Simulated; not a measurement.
# NdS2Rb, r2SCAN: a self-consistent calculation at fixed positions

Program: an electronic-structure code (development build), plane waves with its own PAW datasets. The cell is strained, with displaced atoms. It was generated, and needn't be a real material.

## Input

Lengths are in Å, energies in eV and positions fractional. Keys for the starting density, mixing and convergence are left out.

```yaml
crystal:
  lattice:
    - [2.118856, 3.643283, 0.007434]
    - [-2.111676, 3.639137, -0.038789]
    - [-2.029961, 1.178721, 7.618292]
  atoms:
    - { symbol: Nd, position: [0.501886, 0.993085, 0.482156] }
    - { symbol: S, position: [0.219771, 0.567304, 0.713731] }
    - { symbol: S, position: [0.756825, 0.510381, 0.301015] }
    - { symbol: Rb, position: [0.021138, 0.974474, 0.020817] }
kpoints:
  mp_grid: { grid: [5, 5, 3], shift: [0.5, 0.0, 0.5] }
magnetization:
  spin_polarized: true
scf:
  occupations: { method: fermi_dirac, width: 0.0309 }
hamiltonian:
  pseudopotentials: { kind: paw }
  xc: r2scan
basis:
  ecutwfc: 500
```

## Result

- Free energy: -12443.0086 eV per cell, -3110.7521 eV per atom (its zero depends on the PAW datasets)
- Energy extrapolated to zero smearing: -12443.0086 eV per cell
- Valence electrons: 35
- k-points at the start of the run: 38
- Spin: collinear
- Total spin moment of the cell: about 3.0 μB

Electrons near each atom are the smooth valence density's integral over a sphere (radii in Å: Nd 1.40, S 1.32, Rb 1.40). The spheres may overlap, only waves up to 11 Å⁻¹ are summed, and the values aren't ionic charges. The spin moments are the program's own, from other spheres that don't overlap.

| Atom | Electrons | Spin moment, μB |
|---|---|---|
| Nd 1 | 11.43 | 3.01 |
| S 2 | 5.29 | -0.07 |
| S 3 | 5.46 | -0.04 |
| Rb 4 | 7.49 | 0.00 |

Long-wave Fourier components of the smooth valence density, as its integral over the cell times exp(-iG·r), in electrons:

| h k l | d, Å | Re | Im |
|---|---|---|---|
| 0 0 1 | 7.645 | -7.27 | -2.12 |
| 0 0 2 | 3.822 | 6.91 | 1.07 |
| 1 0 0 | 3.623 | -2.01 | -0.49 |
| 1 1 0 | 3.601 | -2.35 | -0.22 |
| 0 1 1 | 3.596 | -2.00 | -1.27 |
| 0 1 0 | 3.505 | 6.12 | 2.80 |
| 1 0 -1 | 3.473 | 5.92 | -1.76 |
| 1 1 1 | 3.462 | 6.05 | 2.02 |
| 1 0 1 | 3.106 | 16.3 | -0.30 |
| 1 1 -1 | 3.086 | 16.4 | -0.54 |
| 0 1 2 | 3.050 | 15.5 | -0.41 |
| 0 1 -1 | 2.891 | -0.27 | 1.09 |
| 1 0 -2 | 2.841 | -0.04 | 2.27 |
| 1 1 2 | 2.840 | 0.09 | -3.06 |

This state isn't known to be the ground state. An open f shell has many self-consistent states, and a run often ends in a higher one.
